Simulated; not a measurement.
# Ti4As2, PBEsol with spin-orbit coupling: a self-consistent calculation at fixed positions

Program: an electronic-structure code (development build), plane waves with its own PAW datasets. The cell is a known structure type with other elements put in, at an estimated volume. It was generated, and needn't be a real material.

## Input

Lengths are in Å, energies in eV and positions fractional. Keys for the starting density, mixing and convergence are left out.

```yaml
crystal:
  lattice:
    - [3.78126931, 0.0, 0.0]
    - [0.0, 3.78126931, 0.0]
    - [0.0, 0.0, 6.22705397]
  atoms:
    - { symbol: Ti, position: [0.0, 0.0, 0.0], spin: 1, spin_axis: [0.0, 0.0, 1.0] }
    - { symbol: Ti, position: [0.5, 0.5, 0.0], spin: 1, spin_axis: [0.0, 0.0, 1.0] }
    - { symbol: Ti, position: [0.0, 0.5, 0.33], spin: 1, spin_axis: [0.0, 0.0, 1.0] }
    - { symbol: Ti, position: [0.5, 0.0, 0.67], spin: 1, spin_axis: [0.0, 0.0, 1.0] }
    - { symbol: As, position: [0.0, 0.5, 0.735] }
    - { symbol: As, position: [0.5, 0.0, 0.265] }
kpoints:
  mp_grid: { grid: [5, 5, 3], shift: [0.0, 0.0, 0.5] }
magnetization:
  noncollinear: true
  spin_orbit: true
scf:
  occupations: { method: fermi_dirac }
hamiltonian:
  pseudopotentials: { kind: paw_fr }
  xc: pbesol
basis:
  ecutwfc: 420
```

## Result

- Free energy: -19526.3206 eV per cell, -3254.3868 eV per atom (its zero depends on the PAW datasets)
- Energy extrapolated to zero smearing: -19526.2150 eV per cell
- Valence electrons: 78
- k-points at the start of the run: 12
- Spin: spinor wavefunctions, with every site's spin moment under 0.01 μB

Electrons near each atom are the smooth valence density's integral over a sphere (radii in Å: Ti 1.40, As 1.40). The spheres may overlap, only waves up to 11 Å⁻¹ are summed, and the values aren't ionic charges.

| Atom | Electrons |
|---|---|
| Ti 1 | 11.59 |
| Ti 2 | 11.59 |
| Ti 3 | 11.08 |
| Ti 4 | 11.08 |
| As 5 | 14.66 |
| As 6 | 14.66 |

Long-wave Fourier components of the smooth valence density, as its integral over the cell times exp(-iG·r), in electrons:

| h k l | d, Å | Re | Im |
|---|---|---|---|
| 0 0 1 | 6.227 | 8.49 | 0.00 |
| 0 1 1 | 3.232 | 0.00 | -7.43 |
| 0 1 -1 | 3.232 | 0.00 | 7.43 |
| 1 0 1 | 3.232 | 0.00 | 7.43 |
| 1 0 -1 | 3.232 | 0.00 | -7.43 |
| 0 0 2 | 3.114 | -13.0 | 0.00 |
| 1 1 0 | 2.674 | -18.6 | 0.00 |
| 1 -1 0 | 2.674 | -18.6 | 0.00 |
| 1 1 1 | 2.457 | 19.7 | 0.00 |
| 1 1 -1 | 2.457 | 19.7 | 0.00 |
| 1 -1 1 | 2.457 | 19.7 | 0.00 |
| 1 -1 -1 | 2.457 | 19.7 | 0.00 |
| 0 1 2 | 2.404 | 0.00 | -6.69 |
| 0 1 -2 | 2.404 | 0.00 | 6.69 |

This state isn't known to be the ground state.
